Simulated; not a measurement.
# WMgCs2O6, PBE: a self-consistent calculation at fixed positions

Program: an electronic-structure code (development build), plane waves with its own PAW datasets. The cell is a known structure type with other elements put in, then strained and with its atoms displaced. It was generated, and needn't be a real material.

## Input

Lengths are in Å, energies in eV and positions fractional. Keys for the starting density, mixing and convergence are left out.

```yaml
crystal:
  lattice:
    - [0.196658, 4.105936, 4.184844]
    - [4.358424, 0.063604, 4.317897]
    - [4.257712, 4.138276, 0.164317]
  atoms:
    - { symbol: W, position: [0.013891, 0.988988, 0.002886] }
    - { symbol: Mg, position: [0.500754, 0.521918, 0.494006] }
    - { symbol: Cs, position: [0.252497, 0.257106, 0.245445] }
    - { symbol: Cs, position: [0.755291, 0.738519, 0.760215] }
    - { symbol: O, position: [0.761008, 0.24074, 0.23025] }
    - { symbol: O, position: [0.22457, 0.776589, 0.239805] }
    - { symbol: O, position: [0.24426, 0.755296, 0.780061] }
    - { symbol: O, position: [0.755353, 0.229135, 0.778724] }
    - { symbol: O, position: [0.210609, 0.215312, 0.793568] }
    - { symbol: O, position: [0.760529, 0.774886, 0.23271] }
kpoints:
  mp_grid: { grid: [4, 4, 4], shift: [0.0, 0.0, 0.5] }
magnetization:
  spin_polarized: false
scf:
  occupations: { method: fermi_dirac }
  lower_state_search: "off"
hamiltonian:
  pseudopotentials: { kind: paw }
  xc: pbe
basis:
  ecutwfc: 420
```

## Result

- Free energy: -27056.1954 eV per cell, -2705.6195 eV per atom (its zero depends on the PAW datasets)
- Energy extrapolated to zero smearing: -27056.0281 eV per cell
- Valence electrons: 78
- k-points at the start of the run: 32
- Spin: not polarised

Electrons near each atom are the smooth valence density's integral over a sphere (radii in Å: W 1.40, Mg 1.40, Cs 1.40, O 0.95). The spheres may overlap, only waves up to 11 Å⁻¹ are summed, and the values aren't ionic charges.

| Atom | Electrons |
|---|---|
| W 1 | 13.77 |
| Mg 2 | 9.04 |
| Cs 3 | 6.78 |
| Cs 4 | 6.79 |
| O 5 | 5.57 |
| O 6 | 5.73 |
| O 7 | 5.66 |
| O 8 | 5.61 |
| O 9 | 5.76 |
| O 10 | 5.65 |

Long-wave Fourier components of the smooth valence density, as its integral over the cell times exp(-iG·r), in electrons:

| h k l | d, Å | Re | Im |
|---|---|---|---|
| 1 1 1 | 4.958 | 6.22 | 0.52 |
| 0 1 0 | 4.858 | 5.55 | 1.94 |
| 0 0 1 | 4.709 | 7.48 | -0.81 |
| 1 0 0 | 4.660 | 5.22 | -0.64 |
| 0 1 1 | 4.201 | 18.0 | -1.39 |
| 1 1 0 | 4.161 | 18.5 | -2.00 |
| 1 0 1 | 4.089 | 18.0 | -0.80 |
| 1 2 1 | 3.067 | 12.0 | -2.27 |
| 1 1 2 | 2.964 | 11.5 | -0.32 |
| 2 1 1 | 2.926 | 11.2 | -3.97 |
| 0 1 -1 | 2.908 | 11.4 | -1.33 |
| 1 -1 0 | 2.898 | 10.8 | -0.30 |
| 1 0 -1 | 2.857 | 11.1 | -1.34 |
| 1 2 2 | 2.594 | -1.76 | 1.49 |

This state isn't known to be the ground state.
